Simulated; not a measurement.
# K2Dy2S4, a composed functional: a self-consistent calculation at fixed positions

Program: an electronic-structure code (development build), plane waves with its own PAW datasets. The cell is a slab in vacuum. It was generated, and needn't be a real material.

## Input

Lengths are in Å, energies in eV and positions fractional. Keys for the starting density, mixing and convergence are left out.

```yaml
crystal:
  lattice:
    - [3.977646, 0.0, 0.0]
    - [0.109891, 8.766764, 0.0]
    - [0.0, 0.0, 20.09748269]
  atoms:
    - { symbol: K, position: [0.755837, 0.117151, 0.43200134] }
    - { symbol: K, position: [0.272127, 0.342631, 0.57120817] }
    - { symbol: Dy, position: [0.763057, 0.615921, 0.43273832] }
    - { symbol: Dy, position: [0.263325, 0.839099, 0.56922896] }
    - { symbol: S, position: [0.273669, 0.390307, 0.42293854] }
    - { symbol: S, position: [0.766863, 0.622643, 0.56126951] }
    - { symbol: S, position: [0.254966, 0.830769, 0.44174148] }
    - { symbol: S, position: [0.756018, 0.062262, 0.57706146] }
kpoints:
  mp_grid: { grid: [5, 2, 1], shift: [0.0, 0.5, 0.0] }
magnetization:
  spin_polarized: false
scf:
  occupations: { method: fermi_dirac }
  lower_state_search: "off"
hamiltonian:
  pseudopotentials: { kind: paw }
  xc: { exchange: { pbe: 0.6, b88: 0.4 }, correlation: lyp }
efield:
  axis: 3
  dipole_correction: true
  amplitude: 0.174
basis:
  ecutwfc: 420
```

## Result

- Free energy: -27923.4641 eV per cell, -3490.4330 eV per atom (its zero depends on the PAW datasets)
- Energy extrapolated to zero smearing: -27922.8872 eV per cell
- Valence electrons: 82
- k-points at the start of the run: 5
- Spin: not polarised

Electrons near each atom are the smooth valence density's integral over a sphere (radii in Å: K 1.40, Dy 1.40, S 1.32). The spheres may overlap, only waves up to 11 Å⁻¹ are summed, and the values aren't ionic charges.

| Atom | Electrons |
|---|---|
| K 1 | 7.87 |
| K 2 | 7.86 |
| Dy 3 | 17.86 |
| Dy 4 | 17.86 |
| S 5 | 5.28 |
| S 6 | 5.41 |
| S 7 | 5.41 |
| S 8 | 5.29 |

Long-wave Fourier components of the smooth valence density, as the integral over the cell of the density times exp(-iG·r), in electrons:

| h k l | d, Å | Re | Im |
|---|---|---|---|
| 0 0 1 | 20.098 | -73.4 | 0.44 |
| 0 0 2 | 10.049 | 50.3 | -0.63 |
| 0 1 0 | 8.767 | -2.86 | 18.7 |
| 0 1 1 | 8.036 | 1.36 | -9.92 |
| 0 1 -1 | 8.036 | 3.88 | -24.6 |
| 0 0 3 | 6.699 | -19.8 | 0.42 |
| 0 1 2 | 6.606 | 0.17 | 0.58 |
| 0 1 -2 | 6.606 | -4.08 | 25.6 |
| 0 1 3 | 5.323 | -1.35 | 7.28 |
| 0 1 -3 | 5.323 | 3.39 | -21.5 |
| 0 0 4 | 5.024 | -9.78 | 0.17 |
| 0 2 0 | 4.383 | -5.12 | -1.38 |
| 0 1 4 | 4.359 | 1.99 | -12.5 |
| 0 1 -4 | 4.359 | -2.01 | 13.4 |

This state isn't known to be the ground state. Spin polarisation was switched off, and a magnetic state may lie much lower.
